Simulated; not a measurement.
# HgAg2Ru4, r2SCAN with spin-orbit coupling: a self-consistent calculation at fixed positions

Program: an electronic-structure code (development build), plane waves with its own PAW datasets. The cell is a known structure type with other elements put in, at an estimated volume. It was generated, and needn't be a real material.

## Input

Lengths are in Å, energies in eV and positions fractional. Keys for the starting density, mixing and convergence are left out.

```yaml
crystal:
  lattice:
    - [0.0, 5.021309, 0.0]
    - [5.021309, 0.0, 0.0]
    - [2.510654, 2.510654, -5.020912]
  atoms:
    - { symbol: Hg, position: [0.0, 0.0, 0.0] }
    - { symbol: Ag, position: [0.5, 0.5, 0.0] }
    - { symbol: Ru, position: [0.37, 0.39, 0.74] }
    - { symbol: Ru, position: [0.61, 0.11, 0.26] }
    - { symbol: Ru, position: [0.89, 0.87, 0.74] }
    - { symbol: Ru, position: [0.13, 0.63, 0.26] }
    - { symbol: Ag, position: [0.75, 0.25, 0.5] }
kpoints:
  mp_grid: { grid: [4, 4, 4], shift: [0.0, 0.0, 0.0] }
magnetization:
  noncollinear: true
  spin_orbit: true
scf:
  occupations: { method: cold, width: 0.0156 }
hamiltonian:
  pseudopotentials: { kind: paw_fr }
  xc: r2scan
basis:
  ecutwfc: 500
```

## Result

- Free energy: -52506.9028 eV per cell, -7500.9861 eV per atom (its zero depends on the PAW datasets)
- Energy extrapolated to zero smearing: -52506.9027 eV per cell
- Valence electrons: 122
- k-points at the start of the run: 64 (the crystal's symmetry wasn't imposed)
- Spin: spinor wavefunctions, with every site's spin moment under 0.01 μB

Electrons near each atom are the smooth valence density's integral over a sphere (radii in Å: Hg 1.40, Ag 1.40, Ru 1.40). The spheres may overlap, only waves up to 11 Å⁻¹ are summed, and the values aren't ionic charges.

| Atom | Electrons |
|---|---|
| Hg 1 | 19.92 |
| Ag 2 | 19.28 |
| Ru 3 | 15.73 |
| Ru 4 | 15.73 |
| Ru 5 | 15.73 |
| Ru 6 | 15.73 |
| Ag 7 | 19.29 |

Long-wave Fourier components of the smooth valence density, as its integral over the cell times exp(-iG·r), in electrons:

| h k l | d, Å | Re | Im |
|---|---|---|---|
| 0 0 1 | 5.021 | 13.3 | 0.00 |
| 0 1 0 | 4.491 | 0.36 | -13.2 |
| 1 0 0 | 4.491 | 0.36 | 13.2 |
| 0 1 1 | 4.491 | 0.36 | 13.2 |
| 1 0 1 | 4.491 | 0.36 | -13.2 |
| 1 -1 0 | 3.551 | 13.8 | 0.00 |
| 1 1 1 | 3.551 | 13.8 | 0.00 |
| 1 1 0 | 2.899 | 36.5 | 37.2 |
| 1 -1 1 | 2.899 | 36.5 | 37.2 |
| 1 -1 -1 | 2.899 | 36.5 | -37.2 |
| 1 1 2 | 2.899 | 36.5 | -37.2 |
| 0 1 -1 | 2.785 | -0.23 | 13.1 |
| 1 0 -1 | 2.785 | -0.23 | -13.1 |
| 0 1 2 | 2.785 | -0.23 | -13.1 |

A later search on this cell and these settings reached a state 36 meV per atom lower, so the state above isn't the ground state.
